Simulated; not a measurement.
# V2Rb2Br6, a composed functional: a self-consistent calculation at fixed positions

Program: an electronic-structure code (development build), plane waves with its own PAW datasets. The cell is disordered. It was generated, and needn't be a real material.

## Input

Lengths are in Å, energies in eV and positions fractional. Keys for the starting density, mixing and convergence are left out.

```yaml
crystal:
  lattice:
    - [7.26359, -0.474815, -1.319245]
    - [-0.597422, 6.565647, 0.14625]
    - [0.399961, 0.268444, 6.609369]
  atoms:
    - { symbol: V, position: [0.148091, 0.592453, 0.943627] }
    - { symbol: V, position: [0.748708, 0.214323, 0.760432] }
    - { symbol: Rb, position: [0.766917, 0.721875, 0.592887] }
    - { symbol: Rb, position: [0.027946, 0.117244, 0.222264] }
    - { symbol: Br, position: [0.151775, 0.597747, 0.41574] }
    - { symbol: Br, position: [0.422309, 0.334811, 0.48459] }
    - { symbol: Br, position: [0.324687, 0.223006, 0.865401] }
    - { symbol: Br, position: [0.456323, 0.977486, 0.305929] }
    - { symbol: Br, position: [0.541126, 0.505053, 0.122821] }
    - { symbol: Br, position: [0.494417, 0.874014, 0.918302] }
kpoints:
  mp_grid: { grid: [3, 3, 3], shift: [0.0, 0.0, 0.5] }
magnetization:
  spin_polarized: false
scf:
  occupations: { method: fermi_dirac }
  lower_state_search: "off"
hamiltonian:
  pseudopotentials: { kind: paw }
  xc: { exchange: rpbe, correlation: pbe }
total_charge: 1
basis:
  ecutwfc: 420
```

## Result

- Free energy: -29117.3010 eV per cell, -2911.7301 eV per atom (its zero depends on the PAW datasets)
- Energy extrapolated to zero smearing: -29116.8873 eV per cell
- Valence electrons: 85
- k-points at the start of the run: 14
- Spin: not polarised

Electrons near each atom are the smooth valence density's integral over a sphere (radii in Å: V 1.40, Rb 1.40, Br 1.40). The spheres may overlap, only waves up to 11 Å⁻¹ are summed, and the values aren't ionic charges.

| Atom | Electrons |
|---|---|
| V 1 | 11.39 |
| V 2 | 11.44 |
| Rb 3 | 7.47 |
| Rb 4 | 7.46 |
| Br 5 | 6.01 |
| Br 6 | 5.99 |
| Br 7 | 6.01 |
| Br 8 | 6.03 |
| Br 9 | 6.00 |
| Br 10 | 6.03 |

Long-wave Fourier components of the smooth valence density, as its integral over the cell times exp(-iG·r), in electrons:

| h k l | d, Å | Re | Im |
|---|---|---|---|
| 1 0 0 | 7.259 | -7.14 | -4.94 |
| 0 0 1 | 6.573 | 6.87 | 6.35 |
| 0 1 0 | 6.508 | -5.73 | -4.83 |
| 1 -1 0 | 5.257 | -9.09 | 5.33 |
| 1 0 -1 | 5.174 | 12.3 | -7.66 |
| 0 1 1 | 4.717 | 2.30 | -2.48 |
| 1 0 1 | 4.618 | -10.4 | -9.20 |
| 0 1 -1 | 4.538 | -6.50 | 2.47 |
| 1 1 0 | 4.518 | -0.67 | 11.1 |
| 1 -1 -1 | 4.354 | -9.44 | 17.6 |
| 1 -1 1 | 3.895 | -8.55 | -4.01 |
| 1 1 -1 | 3.802 | 12.7 | -0.36 |
| 1 1 1 | 3.649 | -4.54 | -1.13 |
| 2 0 0 | 3.629 | -3.17 | -6.98 |

This state isn't known to be the ground state.
